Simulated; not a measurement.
# O8Cr4Ni2, PBE +U: a self-consistent calculation at fixed positions

Program: an electronic-structure code (development build), plane waves with its own PAW datasets. The cell is a known structure type with other elements put in, at an estimated volume. It was generated, and needn't be a real material.

## Input

Lengths are in Å, energies in eV and positions fractional. Keys for the starting density, mixing and convergence are left out.

```yaml
crystal:
  lattice:
    - [0.0, 4.19910851, 4.19910851]
    - [4.19910851, 0.0, 4.19910851]
    - [4.19910851, 4.19910851, 0.0]
  atoms:
    - { symbol: O, position: [0.2639, 0.2639, 0.2639] }
    - { symbol: O, position: [0.2917, 0.7361, 0.7361] }
    - { symbol: O, position: [0.2639, 0.2639, 0.7083] }
    - { symbol: O, position: [0.7361, 0.2917, 0.7361] }
    - { symbol: O, position: [0.7083, 0.2639, 0.2639] }
    - { symbol: O, position: [0.7361, 0.7361, 0.7361] }
    - { symbol: O, position: [0.2639, 0.7083, 0.2639] }
    - { symbol: O, position: [0.7361, 0.7361, 0.2917] }
    - { symbol: Cr, position: [0.5, 0.5, 0.5], spin: 3.0 }
    - { symbol: Cr, position: [0.0, 0.5, 0.5], spin: 3.0 }
    - { symbol: Cr, position: [0.5, 0.5, 0.0], spin: 3.0 }
    - { symbol: Cr, position: [0.5, 0.0, 0.5], spin: 3.0 }
    - { symbol: Ni, position: [0.125, 0.125, 0.125], spin: 2.0 }
    - { symbol: Ni, position: [0.875, 0.875, 0.875], spin: 2.0 }
kpoints:
  mp_grid: { grid: [4, 4, 4], shift: [0.0, 0.0, 0.0] }
magnetization:
  spin_polarized: true
scf:
  occupations: { method: fermi_dirac }
hamiltonian:
  pseudopotentials: { kind: paw }
  xc: pbe
  hubbard:
    projectors: all-electron-ortho-atomic
    sites:
      - { species: Cr, l: d, u: 2.43, j: 0.5 }
      - { species: Ni, l: d, u: 4.17, j: 0.63 }
basis:
  ecutwfc: 420
```

## Result

- Free energy: -29727.2241 eV per cell, -2123.3732 eV per atom (its zero depends on the PAW datasets)
- Energy extrapolated to zero smearing: -29727.2237 eV per cell
- Valence electrons: 140
- k-points at the start of the run: 36 (the crystal's symmetry wasn't imposed)
- Spin: collinear
- Total spin moment of the cell: about 8.0 μB

Electrons near each atom are the smooth valence density's integral over a sphere (radii in Å: O 0.95, Cr 1.40, Ni 1.38). The spheres may overlap, only waves up to 11 Å⁻¹ are summed, and the values aren't ionic charges. The spin moments are the program's own, from other spheres that don't overlap.

| Atom | Electrons | Spin moment, μB |
|---|---|---|
| O 1 | 5.75 | -0.03 |
| O 2 | 5.75 | -0.03 |
| O 3 | 5.75 | -0.04 |
| O 4 | 5.75 | -0.04 |
| O 5 | 5.75 | -0.03 |
| O 6 | 5.75 | -0.03 |
| O 7 | 5.76 | 0.00 |
| O 8 | 5.76 | 0.00 |
| Cr 9 | 14.08 | 2.40 |
| Cr 10 | 14.08 | 2.40 |
| Cr 11 | 14.08 | 2.38 |
| Cr 12 | 14.08 | 2.38 |
| Ni 13 | 17.43 | -1.61 |
| Ni 14 | 17.43 | -1.61 |

Long-wave Fourier components of the smooth valence density, as its integral over the cell times exp(-iG·r), in electrons:

| h k l | d, Å | Re | Im |
|---|---|---|---|
| 0 0 1 | 4.849 | -6.62 | 0.01 |
| 0 1 0 | 4.849 | -6.62 | -0.01 |
| 1 0 0 | 4.849 | -6.58 | 0.00 |
| 1 1 1 | 4.849 | 6.58 | 0.00 |
| 0 1 1 | 4.199 | -0.03 | 0.00 |
| 0 1 -1 | 2.969 | 27.7 | -0.08 |
| 1 0 -1 | 2.969 | 27.8 | -0.04 |
| 1 1 2 | 2.969 | -27.8 | -0.04 |
| 1 2 1 | 2.969 | -27.8 | 0.04 |
| 1 -1 0 | 2.969 | 27.8 | 0.04 |
| 2 1 1 | 2.969 | -27.8 | 0.00 |
| 0 1 2 | 2.532 | -32.5 | -0.05 |
| 0 2 1 | 2.532 | -32.5 | 0.05 |
| 1 0 2 | 2.532 | -32.5 | -0.05 |

This state isn't known to be the ground state.
